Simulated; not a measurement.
# Cs2FeF6Na, PBE: a self-consistent calculation at fixed positions

Program: an electronic-structure code (development build), plane waves with its own PAW datasets. The cell matches entry 1540079 of the Crystallography Open Database, at 1.048 times its volume per atom.

## Input

Lengths are in Å, energies in eV and positions fractional. Keys for the starting density, mixing and convergence are left out.

```yaml
crystal:
  lattice:
    - [0.0, 4.438519, 4.438519]
    - [4.438519, 0.0, 4.438519]
    - [4.438519, 4.438519, 0.0]
  atoms:
    - { symbol: Cs, position: [0.25, 0.25, 0.25] }
    - { symbol: Cs, position: [0.75, 0.75, 0.75] }
    - { symbol: Fe, position: [0.0, 0.0, 0.0] }
    - { symbol: F, position: [0.7769, 0.2231, 0.2231] }
    - { symbol: F, position: [0.2231, 0.7769, 0.2231] }
    - { symbol: F, position: [0.2231, 0.7769, 0.7769] }
    - { symbol: F, position: [0.7769, 0.2231, 0.7769] }
    - { symbol: F, position: [0.2231, 0.2231, 0.7769] }
    - { symbol: F, position: [0.7769, 0.7769, 0.2231] }
    - { symbol: Na, position: [0.5, 0.5, 0.5] }
kpoints:
  mp_grid: { grid: [4, 4, 4], shift: [0.0, 0.0, 0.0] }
magnetization:
  spin_polarized: false
scf:
  occupations: { method: fermi_dirac }
  lower_state_search: "off"
hamiltonian:
  pseudopotentials: { kind: paw }
  xc: pbe
basis:
  ecutwfc: 420
```

## Result

- Free energy: -22166.5670 eV per cell, -2216.6567 eV per atom (its zero depends on the PAW datasets)
- Energy extrapolated to zero smearing: -22166.4326 eV per cell
- Valence electrons: 85
- k-points at the start of the run: 8
- Spin: not polarised

Electrons near each atom are the smooth valence density's integral over a sphere (radii in Å: Cs 1.40, Fe 1.40, F 0.96, Na 1.40). The spheres may overlap, only waves up to 11 Å⁻¹ are summed, and the values aren't ionic charges.

| Atom | Electrons |
|---|---|
| Cs 1 | 6.71 |
| Cs 2 | 6.71 |
| Fe 3 | 15.91 |
| F 4 | 6.67 |
| F 5 | 6.67 |
| F 6 | 6.67 |
| F 7 | 6.67 |
| F 8 | 6.67 |
| F 9 | 6.67 |
| Na 10 | 8.22 |

Long-wave Fourier components of the smooth valence density, as the integral over the cell of the density times exp(-iG·r), in electrons:

| h k l | d, Å | Re | Im |
|---|---|---|---|
| 0 0 1 | 5.125 | 12.6 | 0.00 |
| 0 1 0 | 5.125 | 12.6 | 0.00 |
| 1 0 0 | 5.125 | 12.6 | 0.00 |
| 1 1 1 | 5.125 | 12.6 | 0.00 |
| 0 1 1 | 4.439 | 23.6 | 0.00 |
| 1 0 1 | 4.439 | 23.6 | 0.00 |
| 1 1 0 | 4.439 | 23.6 | 0.00 |
| 0 1 -1 | 3.139 | 14.8 | 0.00 |
| 1 0 -1 | 3.139 | 14.8 | 0.00 |
| 1 1 2 | 3.139 | 14.8 | 0.00 |
| 1 2 1 | 3.139 | 14.8 | 0.00 |
| 1 -1 0 | 3.139 | 14.8 | 0.00 |
| 2 1 1 | 3.139 | 14.8 | 0.00 |
| 0 1 2 | 2.676 | 2.61 | 0.00 |

This state isn't known to be the ground state. Spin polarisation was switched off, and a magnetic state may lie much lower.
